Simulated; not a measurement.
# O2Sm2S, LDA +U with spin-orbit coupling: a self-consistent calculation at fixed positions

Program: an electronic-structure code (development build), plane waves with its own PAW datasets. The cell matches entry 1525825 of the Crystallography Open Database, at 0.981 times its volume per atom.

## Input

Lengths are in Å, energies in eV and positions fractional. Keys for the starting density, mixing and convergence are left out.

```yaml
crystal:
  lattice:
    - [1.930948, 3.3445, 0.0]
    - [-1.930948, 3.3445, 0.0]
    - [0.0, 0.0, 6.665671]
  atoms:
    - { symbol: O, position: [0.6667, 0.6666, 0.627] }
    - { symbol: O, position: [0.3333, 0.3334, 0.373] }
    - { symbol: Sm, position: [0.6667, 0.6666, 0.2803] }
    - { symbol: Sm, position: [0.3333, 0.3334, 0.7197] }
    - { symbol: S, position: [0.0, 0.0, 0.0] }
kpoints:
  mp_grid: { grid: [5, 5, 3], shift: [0.0, 0.0, 0.5] }
magnetization:
  noncollinear: true
  spin_orbit: true
scf:
  occupations: { method: fermi_dirac }
hamiltonian:
  pseudopotentials: { kind: paw_fr }
  xc: lda
  hubbard:
    projectors: all-electron-ortho-atomic
    sites: [{ species: Sm, l: f, u: 6.15, j: 0.68 }]
basis:
  ecutwfc: 420
```

## Result

- Free energy: -18097.2424 eV per cell, -3619.4485 eV per atom (its zero depends on the PAW datasets)
- Energy extrapolated to zero smearing: -18097.1334 eV per cell
- Valence electrons: 50
- k-points at the start of the run: 24
- Spin: spinor wavefunctions, with every site's spin moment under 0.01 μB

Electrons near each atom are the smooth valence density's integral over a sphere (radii in Å: O 0.95, Sm 1.40, S 1.32). The spheres may overlap, only waves up to 11 Å⁻¹ are summed, and the values aren't ionic charges.

| Atom | Electrons |
|---|---|
| O 1 | 5.67 |
| O 2 | 5.67 |
| Sm 3 | 13.80 |
| Sm 4 | 13.80 |
| S 5 | 5.35 |

Eigenvalues of the Hubbard occupation matrices (spin and orbital together):

- Sm 3 4f: 0.01 0.01 0.01 0.01 0.01 0.01 0.01 0.01 0.64 0.64 0.99 0.99 0.99 0.99
- Sm 4 4f: 0.01 0.01 0.01 0.01 0.01 0.01 0.01 0.01 0.64 0.64 0.99 0.99 0.99 0.99

Long-wave Fourier components of the smooth valence density, as its integral over the cell times exp(-iG·r), in electrons:

| h k l | d, Å | Re | Im |
|---|---|---|---|
| 0 0 1 | 6.666 | -8.02 | 0.00 |
| 0 1 0 | 3.345 | -11.3 | 0.00 |
| 1 1 0 | 3.345 | -11.3 | 0.00 |
| 1 0 0 | 3.345 | -11.3 | 0.00 |
| 0 0 2 | 3.333 | -14.8 | 0.00 |
| 0 1 1 | 2.989 | 16.6 | 0.00 |
| 0 1 -1 | 2.989 | -1.62 | 0.00 |
| 1 1 1 | 2.989 | -1.63 | 0.00 |
| 1 1 -1 | 2.989 | 16.6 | 0.00 |
| 1 0 1 | 2.989 | 16.6 | 0.00 |
| 1 0 -1 | 2.989 | -1.63 | 0.00 |
| 0 1 2 | 2.361 | 9.90 | 0.00 |
| 0 1 -2 | 2.361 | 5.58 | 0.00 |
| 1 0 2 | 2.361 | 9.89 | 0.00 |

A later search on this cell and these settings reached a lower state, so the state above isn't the ground state. An open f shell has many self-consistent states, and a run often ends in a higher one.
